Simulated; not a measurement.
# Cl8Li6Co, a composed functional: a self-consistent calculation at fixed positions

Program: an electronic-structure code (development build), plane waves with its own PAW datasets. The cell is strained, with displaced atoms. It was generated, and needn't be a real material.

## Input

Lengths are in Å, energies in eV and positions fractional. Keys for the starting density, mixing and convergence are left out.

```yaml
crystal:
  lattice:
    - [-0.030222, 5.019921, 4.942717]
    - [5.018849, -0.049648, 4.962143]
    - [4.984939, 5.005437, -0.015738]
  atoms:
    - { symbol: Cl, position: [0.764021, 0.234269, 0.235134] }
    - { symbol: Cl, position: [0.23901, 0.756087, 0.253966] }
    - { symbol: Cl, position: [0.243246, 0.772216, 0.743324] }
    - { symbol: Cl, position: [0.7674, 0.249613, 0.741274] }
    - { symbol: Cl, position: [0.241657, 0.233135, 0.753467] }
    - { symbol: Cl, position: [0.761272, 0.756984, 0.241573] }
    - { symbol: Cl, position: [0.238163, 0.261847, 0.248644] }
    - { symbol: Cl, position: [0.75464, 0.750195, 0.749592] }
    - { symbol: Li, position: [0.484505, 0.002325, 0.002662] }
    - { symbol: Li, position: [0.485226, 0.008712, 0.504224] }
    - { symbol: Li, position: [0.997327, 0.505622, 0.496251] }
    - { symbol: Li, position: [0.005078, 0.496021, 0.003088] }
    - { symbol: Li, position: [0.4805, 0.504803, 0.009508] }
    - { symbol: Li, position: [0.992644, 0.006745, 0.496389] }
    - { symbol: Co, position: [0.004455, 0.990184, 0.003805] }
kpoints:
  mp_grid: { grid: [3, 3, 3], shift: [0.0, 0.0, 0.0] }
magnetization:
  spin_polarized: false
scf:
  occupations: { method: fermi_dirac, width: 0.1252 }
  lower_state_search: "off"
hamiltonian:
  pseudopotentials: { kind: paw }
  xc:
    exchange: { pbe: { weight: 1.0, kappa: 0.825, mu: 0.106 } }
    correlation: lyp
basis:
  ecutwfc: 420
```

## Result

- Free energy: -14758.1237 eV per cell, -983.8749 eV per atom (its zero depends on the PAW datasets)
- Energy extrapolated to zero smearing: -14757.9976 eV per cell
- Valence electrons: 91
- k-points at the start of the run: 14
- Spin: not polarised

Electrons near each atom are the smooth valence density's integral over a sphere (radii in Å: Cl 1.28, Li 1.40, Co 1.39). The spheres may overlap, only waves up to 11 Å⁻¹ are summed, and the values aren't ionic charges.

| Atom | Electrons |
|---|---|
| Cl 1 | 6.25 |
| Cl 2 | 6.25 |
| Cl 3 | 6.25 |
| Cl 4 | 6.23 |
| Cl 5 | 6.26 |
| Cl 6 | 6.24 |
| Cl 7 | 6.28 |
| Cl 8 | 6.26 |
| Li 9 | 2.74 |
| Li 10 | 2.86 |
| Li 11 | 2.90 |
| Li 12 | 2.79 |
| Li 13 | 2.75 |
| Li 14 | 2.88 |
| Co 15 | 16.47 |

Long-wave Fourier components of the smooth valence density, as its integral over the cell times exp(-iG·r), in electrons:

| h k l | d, Å | Re | Im |
|---|---|---|---|
| 0 1 0 | 5.818 | 17.5 | 0.79 |
| 1 0 0 | 5.788 | 18.6 | -1.09 |
| 0 0 1 | 5.766 | 15.7 | -0.58 |
| 1 1 1 | 5.742 | 17.6 | 0.17 |
| 1 0 1 | 5.037 | 10.3 | -1.04 |
| 0 1 1 | 5.017 | 10.4 | 1.24 |
| 1 1 0 | 4.960 | 10.3 | -0.46 |
| 1 -1 0 | 3.577 | 9.67 | -1.04 |
| 0 1 -1 | 3.547 | 9.48 | 0.10 |
| 1 1 2 | 3.532 | 9.57 | -0.48 |
| 1 2 1 | 3.528 | 9.83 | -0.53 |
| 1 0 -1 | 3.526 | 9.61 | 0.37 |
| 2 1 1 | 3.522 | 9.70 | -0.17 |
| 1 -1 1 | 3.049 | 14.2 | -1.04 |

This state isn't known to be the ground state.
